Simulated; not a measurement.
# TiCl6Rb2, PBE: a self-consistent calculation at fixed positions

Program: an electronic-structure code (development build), plane waves with its own PAW datasets. The cell is a known structure type with other elements put in, at an estimated volume. It was generated, and needn't be a real material.

## Input

Lengths are in Å, energies in eV and positions fractional. Keys for the starting density, mixing and convergence are left out.

```yaml
crystal:
  lattice:
    - [0.0, 5.03245601, 5.03245601]
    - [5.03245601, 0.0, 5.03245601]
    - [5.03245601, 5.03245601, 0.0]
  atoms:
    - { symbol: Ti, position: [0.0, 0.0, 0.0], spin: 1.0 }
    - { symbol: Cl, position: [0.7601, 0.2399, 0.2399] }
    - { symbol: Cl, position: [0.2399, 0.7601, 0.2399] }
    - { symbol: Cl, position: [0.2399, 0.7601, 0.7601] }
    - { symbol: Cl, position: [0.7601, 0.2399, 0.7601] }
    - { symbol: Cl, position: [0.2399, 0.2399, 0.7601] }
    - { symbol: Cl, position: [0.7601, 0.7601, 0.2399] }
    - { symbol: Rb, position: [0.25, 0.25, 0.25] }
    - { symbol: Rb, position: [0.75, 0.75, 0.75] }
kpoints:
  mp_grid: { grid: [3, 3, 3], shift: [0.0, 0.0, 0.0] }
magnetization:
  spin_polarized: true
scf:
  occupations: { method: fermi_dirac, width: 0.0664 }
hamiltonian:
  pseudopotentials: { kind: paw }
  xc: pbe
basis:
  ecutwfc: 420
```

## Result

- Free energy: -15527.6530 eV per cell, -1725.2948 eV per atom (its zero depends on the PAW datasets)
- Energy extrapolated to zero smearing: -15527.6530 eV per cell
- Valence electrons: 72
- k-points at the start of the run: 4
- Spin: collinear, with every site's spin moment under 0.01 μB

Electrons near each atom are the smooth valence density's integral over a sphere (radii in Å: Ti 1.40, Cl 1.28, Rb 1.40). The spheres may overlap, only waves up to 11 Å⁻¹ are summed, and the values aren't ionic charges.

| Atom | Electrons |
|---|---|
| Ti 1 | 10.81 |
| Cl 2 | 6.20 |
| Cl 3 | 6.20 |
| Cl 4 | 6.20 |
| Cl 5 | 6.20 |
| Cl 6 | 6.20 |
| Cl 7 | 6.20 |
| Rb 8 | 7.44 |
| Rb 9 | 7.44 |

Long-wave Fourier components of the smooth valence density, as its integral over the cell times exp(-iG·r), in electrons:

| h k l | d, Å | Re | Im |
|---|---|---|---|
| 0 0 1 | 5.811 | 12.3 | 0.00 |
| 0 1 0 | 5.811 | 12.3 | 0.00 |
| 1 0 0 | 5.811 | 12.3 | 0.00 |
| 1 1 1 | 5.811 | 12.3 | 0.00 |
| 0 1 1 | 5.032 | 7.70 | 0.00 |
| 1 0 1 | 5.032 | 7.70 | 0.00 |
| 1 1 0 | 5.032 | 7.70 | 0.00 |
| 0 1 -1 | 3.558 | 9.52 | 0.00 |
| 1 0 -1 | 3.558 | 9.52 | 0.00 |
| 1 1 2 | 3.558 | 9.52 | 0.00 |
| 1 -1 0 | 3.558 | 9.52 | 0.00 |
| 1 2 1 | 3.558 | 9.52 | 0.00 |
| 2 1 1 | 3.558 | 9.52 | 0.00 |
| 0 1 2 | 3.035 | 6.69 | 0.00 |

This state isn't known to be the ground state.
